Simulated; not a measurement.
# Li2Ti4O8, revPBE: a self-consistent calculation at fixed positions

Program: an electronic-structure code (development build), plane waves with its own PAW datasets. The cell matches entry 1001100 of the Crystallography Open Database, at 1.047 times its volume per atom.

## Input

Lengths are in Å, energies in eV and positions fractional. Keys for the starting density, mixing and convergence are left out.

```yaml
crystal:
  lattice:
    - [0.0, 4.25982286, 4.25982286]
    - [4.25982286, 0.0, 4.25982286]
    - [4.25982286, 4.25982286, 0.0]
  atoms:
    - { symbol: Li, position: [0.0, 0.0, 0.0] }
    - { symbol: Li, position: [0.25, 0.25, 0.25] }
    - { symbol: Ti, position: [0.625, 0.625, 0.625] }
    - { symbol: Ti, position: [0.125, 0.625, 0.625] }
    - { symbol: Ti, position: [0.625, 0.625, 0.125] }
    - { symbol: Ti, position: [0.625, 0.125, 0.625] }
    - { symbol: O, position: [0.39, 0.39, 0.39] }
    - { symbol: O, position: [0.42, 0.86, 0.86] }
    - { symbol: O, position: [0.39, 0.39, 0.83] }
    - { symbol: O, position: [0.86, 0.42, 0.86] }
    - { symbol: O, position: [0.83, 0.39, 0.39] }
    - { symbol: O, position: [0.86, 0.86, 0.86] }
    - { symbol: O, position: [0.39, 0.83, 0.39] }
    - { symbol: O, position: [0.86, 0.86, 0.42] }
kpoints:
  mp_grid: { grid: [4, 4, 4], shift: [0.0, 0.0, 0.0] }
magnetization:
  spin_polarized: false
scf:
  occupations: { method: fermi_dirac }
hamiltonian:
  pseudopotentials: { kind: paw }
  xc: revpbe
basis:
  ecutwfc: 420
```

## Result

- Free energy: -14991.2248 eV per cell, -1070.8018 eV per atom (its zero depends on the PAW datasets)
- Energy extrapolated to zero smearing: -14991.1359 eV per cell
- Valence electrons: 102
- k-points at the start of the run: 8
- Spin: not polarised

Electrons near each atom are the smooth valence density's integral over a sphere (radii in Å: Li 1.40, Ti 1.40, O 0.95). The spheres may overlap, only waves up to 11 Å⁻¹ are summed, and the values aren't ionic charges.

| Atom | Electrons |
|---|---|
| Li 1 | 3.06 |
| Li 2 | 3.06 |
| Ti 3 | 11.74 |
| Ti 4 | 11.74 |
| Ti 5 | 11.74 |
| Ti 6 | 11.74 |
| O 7 | 5.76 |
| O 8 | 5.76 |
| O 9 | 5.76 |
| O 10 | 5.76 |
| O 11 | 5.76 |
| O 12 | 5.76 |
| O 13 | 5.76 |
| O 14 | 5.76 |

Long-wave Fourier components of the smooth valence density, as its integral over the cell times exp(-iG·r), in electrons:

| h k l | d, Å | Re | Im |
|---|---|---|---|
| 0 0 1 | 4.919 | -15.5 | 15.5 |
| 0 1 0 | 4.919 | -15.5 | 15.5 |
| 1 0 0 | 4.919 | -15.5 | 15.5 |
| 1 1 1 | 4.919 | -15.5 | -15.5 |
| 0 1 -1 | 3.012 | 5.00 | 0.00 |
| 1 0 -1 | 3.012 | 5.00 | 0.00 |
| 1 1 2 | 3.012 | 5.00 | 0.00 |
| 1 2 1 | 3.012 | 5.00 | 0.00 |
| 1 -1 0 | 3.012 | 5.00 | 0.00 |
| 2 1 1 | 3.012 | 5.00 | 0.00 |
| 0 1 2 | 2.569 | 9.54 | 9.54 |
| 0 2 1 | 2.569 | 9.54 | 9.54 |
| 1 0 2 | 2.569 | 9.54 | 9.54 |
| 1 1 -1 | 2.569 | 9.54 | -9.54 |

This state isn't known to be the ground state.
